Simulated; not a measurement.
# CoO2H, HSE06: a self-consistent calculation at fixed positions

Program: an electronic-structure code (development build), plane waves with its own PAW datasets. The cell is strained, with displaced atoms. It was generated, and needn't be a real material.

## Input

Lengths are in Å, energies in eV and positions fractional. Keys for the starting density, mixing and convergence are left out.

```yaml
crystal:
  lattice:
    - [2.837179, -0.001342, -0.01535]
    - [-1.419751, 2.447096, 0.035354]
    - [-1.442918, 0.865994, 4.406455]
  atoms:
    - { symbol: Co, position: [0.998831, 0.003253, 0.013841], spin: 3.0 }
    - { symbol: O, position: [0.391103, 0.57554, 0.222471], spin: 0.0 }
    - { symbol: O, position: [0.612905, 0.416832, 0.792083], spin: 0.0 }
    - { symbol: H, position: [0.52501, 0.518423, 0.500996], spin: 0.0 }
kpoints:
  mp_grid: { grid: [5, 5, 3], shift: [0, 0, 0] }
magnetization:
  spin_polarized: true
scf:
  occupations: { method: fermi_dirac }
hamiltonian:
  pseudopotentials: { kind: paw }
  xc: hse06
basis:
  ecutwfc: 420
```

## Result

The hybrid ran on the mesh above. Its free energy and density were then corrected to a 7×7×4 mesh, by adding the change that a PBE run showed between the two meshes.

- Free energy: -6274.2927 eV per cell, -1568.5732 eV per atom (its zero depends on the PAW datasets)
- Valence electrons: 30
- k-points at the start of the run: 38
- Spin: collinear, with every site's spin moment under 0.01 μB

Electrons near each atom are the smooth valence density's integral over a sphere (radii in Å: Co 1.39, O 0.95, H 0.66). The spheres may overlap, only waves up to 11 Å⁻¹ are summed, and the values aren't ionic charges.

| Atom | Electrons |
|---|---|
| Co 1 | 18.13 |
| O 2 | 5.88 |
| O 3 | 5.83 |
| H 4 | 0.73 |

Long-wave Fourier components of the smooth valence density, as the integral over the cell of the density times exp(-iG·r), in electrons:

| h k l | d, Å | Re | Im |
|---|---|---|---|
| 0 0 1 | 4.388 | 15.9 | -1.33 |
| 1 -1 -1 | 2.422 | 4.28 | 1.22 |
| 1 0 0 | 2.413 | 4.82 | 0.21 |
| 0 1 0 | 2.395 | 3.98 | -0.34 |
| 0 1 1 | 2.310 | 13.0 | -1.22 |
| 1 0 -1 | 2.297 | 14.3 | 1.06 |
| 1 -1 0 | 2.285 | 13.6 | 0.18 |
| 0 0 2 | 2.194 | 4.28 | -1.22 |
| 1 -1 -2 | 1.988 | 5.26 | 1.66 |
| 1 0 1 | 1.969 | 5.00 | -0.51 |
| 0 1 -1 | 1.942 | 5.79 | 0.32 |
| 0 1 2 | 1.813 | 13.5 | -2.01 |
| 1 0 -2 | 1.793 | 13.1 | 1.99 |
| 1 -1 1 | 1.777 | 13.2 | -0.91 |

This state isn't known to be the ground state. A hybrid can settle in a wrong state on a partly filled d or f shell, so these values are doubtful.
